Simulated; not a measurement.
# F6PK, PBE: a self-consistent calculation at fixed positions

Program: an electronic-structure code (development build), plane waves with its own PAW datasets. The cell is a known structure type with other elements put in, then strained and with its atoms displaced. It was generated, and needn't be a real material.

## Input

Lengths are in Å, energies in eV and positions fractional. Keys for the starting density, mixing and convergence are left out.

```yaml
crystal:
  lattice:
    - [3.720821, 2.131509, 2.493729]
    - [-3.631365, 2.109351, 2.376875]
    - [0.025539, -4.214108, 2.411759]
  atoms:
    - { symbol: F, position: [0.290612, 0.239315, 0.95073] }
    - { symbol: F, position: [0.925707, 0.268465, 0.229215] }
    - { symbol: F, position: [0.255471, 0.907124, 0.261935] }
    - { symbol: F, position: [0.731675, 0.728876, 0.08242] }
    - { symbol: F, position: [0.087293, 0.72129, 0.727193] }
    - { symbol: F, position: [0.739504, 0.080252, 0.726912] }
    - { symbol: P, position: [0.997567, 0.024613, 0.983573] }
    - { symbol: K, position: [0.497981, 0.504574, 0.537248] }
kpoints:
  mp_grid: { grid: [4, 4, 4], shift: [0.0, 0.5, 0.5] }
magnetization:
  spin_polarized: false
scf:
  occupations: { method: fermi_dirac }
  lower_state_search: "off"
hamiltonian:
  pseudopotentials: { kind: paw }
  xc: pbe
basis:
  ecutwfc: 420
```

## Result

- Free energy: -7146.2898 eV per cell, -893.2862 eV per atom (its zero depends on the PAW datasets)
- Energy extrapolated to zero smearing: -7146.2898 eV per cell
- Valence electrons: 56
- k-points at the start of the run: 32
- Spin: not polarised

Electrons near each atom are the smooth valence density's integral over a sphere (radii in Å: F 0.96, P 1.39, K 1.40). The spheres may overlap, only waves up to 11 Å⁻¹ are summed, and the values aren't ionic charges.

| Atom | Electrons |
|---|---|
| F 1 | 6.72 |
| F 2 | 6.74 |
| F 3 | 6.64 |
| F 4 | 6.62 |
| F 5 | 6.63 |
| F 6 | 6.69 |
| P 7 | 6.59 |
| K 8 | 7.82 |

Long-wave Fourier components of the smooth valence density, as its integral over the cell times exp(-iG·r), in electrons:

| h k l | d, Å | Re | Im |
|---|---|---|---|
| 1 0 0 | 4.871 | 4.19 | -0.40 |
| 0 0 1 | 4.761 | 6.33 | 0.51 |
| 0 1 0 | 4.726 | 4.59 | 0.32 |
| 1 -1 0 | 3.675 | 5.57 | -0.82 |
| 1 0 -1 | 3.671 | 7.14 | 1.86 |
| 0 1 -1 | 3.652 | 7.09 | -1.45 |
| 1 0 1 | 3.189 | 3.51 | -1.44 |
| 1 1 0 | 3.166 | 5.09 | -0.38 |
| 0 1 1 | 3.119 | 4.48 | -3.00 |
| 1 -1 1 | 2.932 | 6.61 | -1.00 |
| 1 1 -1 | 2.912 | 6.44 | -3.83 |
| 1 -1 -1 | 2.886 | 6.59 | -0.58 |
| 2 0 0 | 2.435 | -8.52 | 0.67 |
| 1 1 1 | 2.426 | -30.0 | -0.31 |

This state isn't known to be the ground state.
